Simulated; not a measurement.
# LuO6RuBa, a composed functional: a self-consistent calculation at fixed positions

Program: an electronic-structure code (development build), plane waves with its own PAW datasets. The cell is a crystal's, with a point defect. It was generated, and needn't be a real material.

## Input

Lengths are in Å, energies in eV and positions fractional. Keys for the starting density, mixing and convergence are left out.

```yaml
crystal:
  lattice:
    - [0.001923, 4.168371, 4.185807]
    - [4.155621, 0.01079, 4.17694]
    - [4.174751, 4.178634, -0.00834]
  atoms:
    - { symbol: Lu, position: [0.041669, 0.01518, 0.967568] }
    - { symbol: O, position: [0.73889, 0.241949, 0.250402] }
    - { symbol: O, position: [0.217324, 0.734384, 0.29241] }
    - { symbol: O, position: [0.25401, 0.816215, 0.710547] }
    - { symbol: O, position: [0.737388, 0.307955, 0.729231] }
    - { symbol: O, position: [0.275558, 0.245969, 0.740874] }
    - { symbol: O, position: [0.727954, 0.767985, 0.236867] }
    - { symbol: Ru, position: [0.539219, 0.485787, 0.486663] }
    - { symbol: Ba, position: [0.75196, 0.759992, 0.73544] }
kpoints:
  mp_grid: { grid: [2, 2, 2], shift: [0, 0, 0] }
magnetization:
  spin_polarized: false
scf:
  occupations: { method: gaussian, width: 0.1893 }
hamiltonian:
  pseudopotentials: { kind: paw }
  xc:
    exchange: pbe
    correlation: pbe
    exx: { coeff: 0.122, omega: 0.282 }
basis:
  ecutwfc: 420
```

## Result

The hybrid ran on the mesh above. Its free energy and density were then corrected to a 4×4×4 mesh, by adding the change that a PBE run showed between the two meshes.

- Free energy: -29966.0985 eV per cell, -3329.5665 eV per atom (its zero depends on the PAW datasets)
- Valence electrons: 87
- k-points at the start of the run: 8
- Spin: not polarised

Electrons near each atom are the smooth valence density's integral over a sphere (radii in Å: Lu 1.40, O 0.95, Ru 1.40, Ba 1.40). The spheres may overlap, only waves up to 11 Å⁻¹ are summed, and the values aren't ionic charges.

| Atom | Electrons |
|---|---|
| Lu 1 | 23.67 |
| O 2 | 5.57 |
| O 3 | 5.55 |
| O 4 | 5.63 |
| O 5 | 5.61 |
| O 6 | 5.65 |
| O 7 | 5.52 |
| Ru 8 | 15.16 |
| Ba 9 | 7.36 |

Long-wave Fourier components of the smooth valence density, as its integral over the cell times exp(-iG·r), in electrons:

| h k l | d, Å | Re | Im |
|---|---|---|---|
| 0 0 1 | 4.833 | 4.11 | 9.34 |
| 1 1 1 | 4.820 | 10.1 | -8.66 |
| 1 0 0 | 4.817 | 6.74 | 3.65 |
| 0 1 0 | 4.803 | 9.60 | 2.96 |
| 1 1 0 | 4.186 | 34.3 | -9.38 |
| 1 0 1 | 4.168 | 36.4 | -2.14 |
| 0 1 1 | 4.164 | 36.1 | 2.86 |
| 1 0 -1 | 2.958 | 18.1 | -7.63 |
| 2 1 1 | 2.954 | 19.1 | -10.7 |
| 1 1 2 | 2.953 | 20.8 | 2.42 |
| 0 1 -1 | 2.953 | 20.0 | -6.49 |
| 1 2 1 | 2.946 | 20.4 | -3.72 |
| 1 -1 0 | 2.938 | 20.4 | -9.61 |
| 1 1 -1 | 2.526 | -0.24 | -3.47 |

This state isn't known to be the ground state.
